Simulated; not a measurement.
# B2Er, HSE06: a self-consistent calculation at fixed positions

Program: an electronic-structure code (development build), plane waves with its own PAW datasets. The cell is a known structure type with other elements put in, at an estimated volume. It was generated, and needn't be a real material.

## Input

Lengths are in Å, energies in eV and positions fractional. Keys for the starting density, mixing and convergence are left out.

```yaml
crystal:
  lattice:
    - [3.233788, 0.0, 0.0]
    - [-1.616894, 2.800543, 0.0]
    - [0.0, 0.0, 3.694205]
  atoms:
    - { symbol: B, position: [0.3333, 0.6667, 0.5] }
    - { symbol: B, position: [0.6666, 0.3333, 0.5] }
    - { symbol: Er, position: [0.0, 0.0, 0.0] }
kpoints:
  mp_grid: { grid: [4, 4, 3], shift: [0, 0, 0] }
magnetization:
  spin_polarized: false
scf:
  occupations: { method: fermi_dirac }
hamiltonian:
  pseudopotentials: { kind: paw }
  xc: hse06
basis:
  ecutwfc: 420
```

## Result

The hybrid ran on the mesh above. Its free energy and density were then corrected to a 6×6×5 mesh, by adding the change that a PBE run showed between the two meshes.

- Free energy: -12396.5199 eV per cell, -4132.1733 eV per atom (its zero depends on the PAW datasets)
- Valence electrons: 28
- Spin: not polarised

Electrons near each atom are the smooth valence density's integral over a sphere (radii in Å: B 1.15, Er 1.40). The spheres may overlap, only waves up to 11 Å⁻¹ are summed, and the values aren't ionic charges.

| Atom | Electrons |
|---|---|
| B 1 | 3.08 |
| B 2 | 3.08 |
| Er 3 | 20.34 |

Long-wave Fourier components of the smooth valence density, as its integral over the cell times exp(-iG·r), in electrons:

| h k l | d, Å | Re | Im |
|---|---|---|---|
| 0 0 1 | 3.694 | 12.7 | 0.00 |
| 0 1 0 | 2.800 | 12.6 | 0.00 |
| 1 0 0 | 2.800 | 12.6 | 0.00 |
| 1 -1 0 | 2.800 | 12.6 | 0.00 |
| 0 1 1 | 2.232 | 12.3 | 0.00 |
| 0 1 -1 | 2.232 | 12.3 | 0.00 |
| 1 0 1 | 2.232 | 12.3 | 0.00 |
| 1 0 -1 | 2.232 | 12.3 | 0.00 |
| 1 -1 1 | 2.232 | 12.3 | 0.00 |
| 1 -1 -1 | 2.232 | 12.3 | 0.00 |
| 0 0 2 | 1.847 | 9.82 | 0.00 |
| 1 1 0 | 1.617 | 7.73 | 0.00 |
| 1 -2 0 | 1.617 | 7.73 | 0.00 |
| 2 -1 0 | 1.617 | 7.73 | 0.00 |

A later search on this cell and these settings reached a state 191 meV per atom lower, so the state above isn't the ground state.
